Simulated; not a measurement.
# MoLu4, r2SCAN: a self-consistent calculation at fixed positions

Program: an electronic-structure code (development build), plane waves with its own PAW datasets. The system is an isolated atom, molecule or cluster in a periodic box.

## Input

Lengths are in Å, energies in eV and positions fractional. Keys for the starting density, mixing and convergence are left out.

```yaml
crystal:
  lattice:
    - [12.519556, 0.0, 0.0]
    - [0.0, 10.793914, 0.0]
    - [0.0, 0.0, 11.17362]
  atoms:
    - { symbol: Mo, position: [0.520151537, 0.578006142, 0.449858472], spin: 2 }
    - { symbol: Lu, position: [0.403094987, 0.639878021, 0.652115818] }
    - { symbol: Lu, position: [0.689515696, 0.483765469, 0.583994164] }
    - { symbol: Lu, position: [0.310484304, 0.522343723, 0.417039345] }
    - { symbol: Lu, position: [0.597520182, 0.360121979, 0.347884182] }
kpoints:
  mp_grid: { grid: [1, 1, 1], shift: [0.0, 0.0, 0.0] }
magnetization:
  spin_polarized: true
scf:
  occupations: { method: fermi_dirac }
hamiltonian:
  pseudopotentials: { kind: paw }
  xc: r2scan
basis:
  ecutwfc: 500
```

## Result

- Free energy: -63929.1855 eV per cell, -12785.8371 eV per atom (its zero depends on the PAW datasets)
- Energy extrapolated to zero smearing: -63929.1591 eV per cell
- Valence electrons: 114
- k-points at the start of the run: 1
- Spin: collinear
- Total spin moment of the cell: about 0.0 μB

Electrons near each atom are the smooth valence density's integral over a sphere (radii in Å: Mo 1.40, Lu 1.40). The spheres may overlap, only waves up to 11 Å⁻¹ are summed, and the values aren't ionic charges. The spin moments are the program's own, from other spheres that don't overlap.

| Atom | Electrons | Spin moment, μB |
|---|---|---|
| Mo 1 | 12.62 | 0.00 |
| Lu 2 | 22.78 | 0.07 |
| Lu 3 | 22.77 | -0.07 |
| Lu 4 | 22.80 | 0.07 |
| Lu 5 | 22.77 | -0.07 |

Long-wave Fourier components of the smooth valence density, as its integral over the cell times exp(-iG·r), in electrons:

| h k l | d, Å | Re | Im |
|---|---|---|---|
| 1 0 0 | 12.520 | -71.3 | 1.82 |
| 0 0 1 | 11.174 | -82.5 | -4.07 |
| 0 1 0 | 10.794 | -90.2 | 7.32 |
| 1 0 1 | 8.336 | 50.4 | 2.37 |
| 1 0 -1 | 8.336 | 49.0 | -5.49 |
| 1 1 0 | 8.175 | 78.2 | -8.03 |
| 1 -1 0 | 8.175 | 28.2 | 4.91 |
| 0 1 1 | 7.763 | 43.5 | -3.14 |
| 0 1 -1 | 7.763 | 92.2 | -9.93 |
| 1 1 1 | 6.598 | -26.8 | 3.57 |
| 1 1 -1 | 6.598 | -81.0 | 10.7 |
| 1 -1 1 | 6.598 | -36.9 | -7.56 |
| 1 -1 -1 | 6.598 | -9.72 | -1.38 |
| 2 0 0 | 6.260 | -4.96 | -3.06 |

This state isn't known to be the ground state.
